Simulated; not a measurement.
# SnTl2As2S6, r2SCAN: a self-consistent calculation at fixed positions

Program: an electronic-structure code (development build), plane waves with its own PAW datasets. The cell is strained, with displaced atoms. It was generated, and needn't be a real material.

## Input

Lengths are in Å, energies in eV and positions fractional. Keys for the starting density, mixing and convergence are left out.

```yaml
crystal:
  lattice:
    - [6.629708, -0.000329, -0.000429]
    - [-3.315139, 5.742727, 0.000206]
    - [-0.00046, -1.1e-05, 7.111515]
  atoms:
    - { symbol: Sn, position: [0.985777, 0.015291, 0.008952] }
    - { symbol: Tl, position: [0.355453, 0.673731, 0.380523] }
    - { symbol: Tl, position: [0.653829, 0.322159, 0.644501] }
    - { symbol: As, position: [0.351259, 0.672009, 0.914795] }
    - { symbol: As, position: [0.650872, 0.315771, 0.081116] }
    - { symbol: S, position: [0.188361, 0.353661, 0.773796] }
    - { symbol: S, position: [0.682644, 0.903471, 0.747942] }
    - { symbol: S, position: [0.128779, 0.832014, 0.761535] }
    - { symbol: S, position: [0.808076, 0.661357, 0.217933] }
    - { symbol: S, position: [0.345728, 0.124974, 0.227542] }
    - { symbol: S, position: [0.875406, 0.195926, 0.236661] }
kpoints:
  mp_grid: { grid: [3, 3, 3], shift: [0.0, 0.0, 0.5] }
magnetization:
  spin_polarized: false
scf:
  occupations: { method: fermi_dirac }
  lower_state_search: "off"
hamiltonian:
  pseudopotentials: { kind: paw }
  xc: r2scan
basis:
  ecutwfc: 500
```

## Result

- Free energy: -44123.1244 eV per cell, -4011.1931 eV per atom (its zero depends on the PAW datasets)
- Energy extrapolated to zero smearing: -44123.1239 eV per cell
- Valence electrons: 106
- k-points at the start of the run: 14
- Spin: not polarised

Electrons near each atom are the smooth valence density's integral over a sphere (radii in Å: Sn 1.40, Tl 1.40, As 1.40, S 1.32). The spheres may overlap, only waves up to 11 Å⁻¹ are summed, and the values aren't ionic charges.

| Atom | Electrons |
|---|---|
| Sn 1 | 12.32 |
| Tl 2 | 11.14 |
| Tl 3 | 11.17 |
| As 4 | 14.24 |
| As 5 | 14.46 |
| S 6 | 5.50 |
| S 7 | 5.35 |
| S 8 | 5.24 |
| S 9 | 5.40 |
| S 10 | 5.53 |
| S 11 | 5.42 |

Long-wave Fourier components of the smooth valence density, as the integral over the cell of the density times exp(-iG·r), in electrons:

| h k l | d, Å | Re | Im |
|---|---|---|---|
| 0 0 1 | 7.112 | 24.0 | 0.97 |
| 0 1 0 | 5.743 | -3.56 | -2.35 |
| 1 -1 0 | 5.742 | -6.89 | 3.03 |
| 1 0 0 | 5.742 | -10.8 | 1.86 |
| 0 1 -1 | 4.468 | 11.3 | -2.12 |
| 0 1 1 | 4.468 | 2.30 | -3.24 |
| 1 -1 -1 | 4.468 | 12.0 | 1.35 |
| 1 0 -1 | 4.468 | 1.36 | 1.87 |
| 1 -1 1 | 4.467 | 1.44 | -0.71 |
| 1 0 1 | 4.467 | 11.2 | 1.08 |
| 0 0 2 | 3.556 | -0.66 | -1.95 |
| 1 -2 0 | 3.316 | 37.1 | -1.43 |
| 1 1 0 | 3.315 | 38.5 | 1.05 |
| 2 -1 0 | 3.315 | 38.8 | 0.82 |

This state isn't known to be the ground state.
